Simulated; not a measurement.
# SrPb3, PBE: a self-consistent calculation at fixed positions

Program: an electronic-structure code (development build), plane waves with its own PAW datasets. The cell is a known structure type with other elements put in, then strained and with its atoms displaced. It was generated, and needn't be a real material.

## Input

Lengths are in Å, energies in eV and positions fractional. Keys for the starting density, mixing and convergence are left out.

```yaml
crystal:
  lattice:
    - [4.984559, -0.007818, -0.007533]
    - [-0.007818, 4.917995, -0.000727]
    - [-0.007533, -0.000727, 4.958725]
  atoms:
    - { symbol: Sr, position: [0.984686, 0.988051, 0.00141] }
    - { symbol: Pb, position: [0.005254, 0.50574, 0.474304] }
    - { symbol: Pb, position: [0.530175, 0.00895, 0.505572] }
    - { symbol: Pb, position: [0.504159, 0.5057, 0.982465] }
kpoints:
  mp_grid: { grid: [4, 4, 4], shift: [0.5, 0.0, 0.5] }
magnetization:
  spin_polarized: false
scf:
  occupations: { method: fermi_dirac, width: 0.0983 }
  lower_state_search: "off"
hamiltonian:
  pseudopotentials: { kind: paw }
  xc: pbe
basis:
  ecutwfc: 420
```

## Result

- Free energy: -39264.7923 eV per cell, -9816.1981 eV per atom (its zero depends on the PAW datasets)
- Energy extrapolated to zero smearing: -39264.7714 eV per cell
- Valence electrons: 52
- k-points at the start of the run: 32
- Spin: not polarised

Electrons near each atom are the smooth valence density's integral over a sphere (radii in Å: Sr 1.40, Pb 1.40). The spheres may overlap, only waves up to 11 Å⁻¹ are summed, and the values aren't ionic charges.

| Atom | Electrons |
|---|---|
| Sr 1 | 8.09 |
| Pb 2 | 12.03 |
| Pb 3 | 12.03 |
| Pb 4 | 12.02 |

Long-wave Fourier components of the smooth valence density, as its integral over the cell times exp(-iG·r), in electrons:

| h k l | d, Å | Re | Im |
|---|---|---|---|
| 1 0 0 | 4.984 | -3.55 | 2.66 |
| 0 0 1 | 4.959 | -3.63 | -0.23 |
| 0 1 0 | 4.918 | -3.71 | 0.70 |
| 1 0 -1 | 3.521 | -3.15 | 2.10 |
| 1 0 1 | 3.510 | -3.40 | -3.29 |
| 1 -1 0 | 3.506 | -3.19 | 1.33 |
| 1 1 0 | 3.495 | -3.08 | 3.10 |
| 0 1 -1 | 3.492 | -3.36 | 0.21 |
| 0 1 1 | 3.491 | -3.28 | 1.58 |
| 1 -1 -1 | 2.865 | 25.5 | -2.40 |
| 1 -1 1 | 2.860 | 25.3 | 0.87 |
| 1 1 -1 | 2.860 | 25.0 | -3.54 |
| 1 1 1 | 2.854 | 25.1 | -0.27 |
| 2 0 0 | 2.492 | 21.0 | -2.23 |

This state isn't known to be the ground state.
